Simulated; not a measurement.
# Ir6Zr2B8, r2SCAN: a self-consistent calculation at fixed positions

Program: an electronic-structure code (development build), plane waves with its own PAW datasets. The cell is a known structure type with other elements put in, then strained and with its atoms displaced. It was generated, and needn't be a real material.

## Input

Lengths are in Å, energies in eV and positions fractional. Keys for the starting density, mixing and convergence are left out.

```yaml
crystal:
  lattice:
    - [7.438598, 0.049875, -0.009638]
    - [-3.676106, 6.456343, -0.02471]
    - [-0.004452, -0.015752, 3.40542]
  atoms:
    - { symbol: Ir, position: [0.079825, 0.333645, 0.231519] }
    - { symbol: Ir, position: [0.745172, 0.048279, 0.739886] }
    - { symbol: Ir, position: [0.670526, 0.765069, 0.226634] }
    - { symbol: Ir, position: [0.914263, 0.650633, 0.724156] }
    - { symbol: Ir, position: [0.283246, 0.941745, 0.197834] }
    - { symbol: Ir, position: [0.332494, 0.265387, 0.738691] }
    - { symbol: Zr, position: [0.33017, 0.639722, 0.769777] }
    - { symbol: Zr, position: [0.660114, 0.325501, 0.205345] }
    - { symbol: B, position: [0.993631, 0.995438, 0.003282] }
    - { symbol: B, position: [0.989094, 0.978387, 0.544992] }
    - { symbol: B, position: [0.393814, 0.431426, 0.271836] }
    - { symbol: B, position: [0.947102, 0.397967, 0.769452] }
    - { symbol: B, position: [0.578165, 0.952924, 0.275016] }
    - { symbol: B, position: [0.633009, 0.597414, 0.751868] }
    - { symbol: B, position: [0.035016, 0.574217, 0.236211] }
    - { symbol: B, position: [0.439902, 0.053531, 0.68882] }
kpoints:
  mp_grid: { grid: [3, 3, 5], shift: [0.0, 0.5, 0.0] }
magnetization:
  spin_polarized: false
scf:
  occupations: { method: fermi_dirac }
  lower_state_search: "off"
hamiltonian:
  pseudopotentials: { kind: paw }
  xc: r2scan
basis:
  ecutwfc: 500
```

## Result

- Free energy: -81338.6150 eV per cell, -5083.6634 eV per atom (its zero depends on the PAW datasets)
- Energy extrapolated to zero smearing: -81338.5530 eV per cell
- Valence electrons: 150
- k-points at the start of the run: 23
- Spin: not polarised

Electrons near each atom are the smooth valence density's integral over a sphere (radii in Å: Ir 1.40, Zr 1.40, B 1.15). The spheres may overlap, only waves up to 11 Å⁻¹ are summed, and the values aren't ionic charges.

| Atom | Electrons |
|---|---|
| Ir 1 | 16.82 |
| Ir 2 | 16.86 |
| Ir 3 | 17.13 |
| Ir 4 | 16.81 |
| Ir 5 | 16.59 |
| Ir 6 | 16.77 |
| Zr 7 | 10.44 |
| Zr 8 | 10.39 |
| B 9 | 3.33 |
| B 10 | 3.31 |
| B 11 | 3.60 |
| B 12 | 3.52 |
| B 13 | 4.03 |
| B 14 | 3.64 |
| B 15 | 3.49 |
| B 16 | 3.58 |

Long-wave Fourier components of the smooth valence density, as its integral over the cell times exp(-iG·r), in electrons:

| h k l | d, Å | Re | Im |
|---|---|---|---|
| 1 0 0 | 6.489 | -0.85 | 1.74 |
| 0 1 0 | 6.481 | 2.11 | -0.77 |
| 1 -1 0 | 6.414 | 3.99 | 4.77 |
| 1 1 0 | 3.758 | -23.7 | 2.78 |
| 2 -1 0 | 3.719 | -15.0 | 1.81 |
| 1 -2 0 | 3.714 | -9.27 | 2.40 |
| 0 0 1 | 3.405 | 5.32 | 1.19 |
| 2 0 0 | 3.244 | -19.2 | 4.38 |
| 0 2 0 | 3.240 | -9.36 | 3.58 |
| 2 -2 0 | 3.207 | -22.0 | 7.32 |
| 0 1 -1 | 3.026 | 0.15 | 3.03 |
| 1 0 -1 | 3.024 | 1.92 | -4.32 |
| 1 -1 1 | 3.011 | 1.57 | 3.59 |
| 1 0 1 | 3.007 | -4.86 | -0.36 |

This state isn't known to be the ground state.
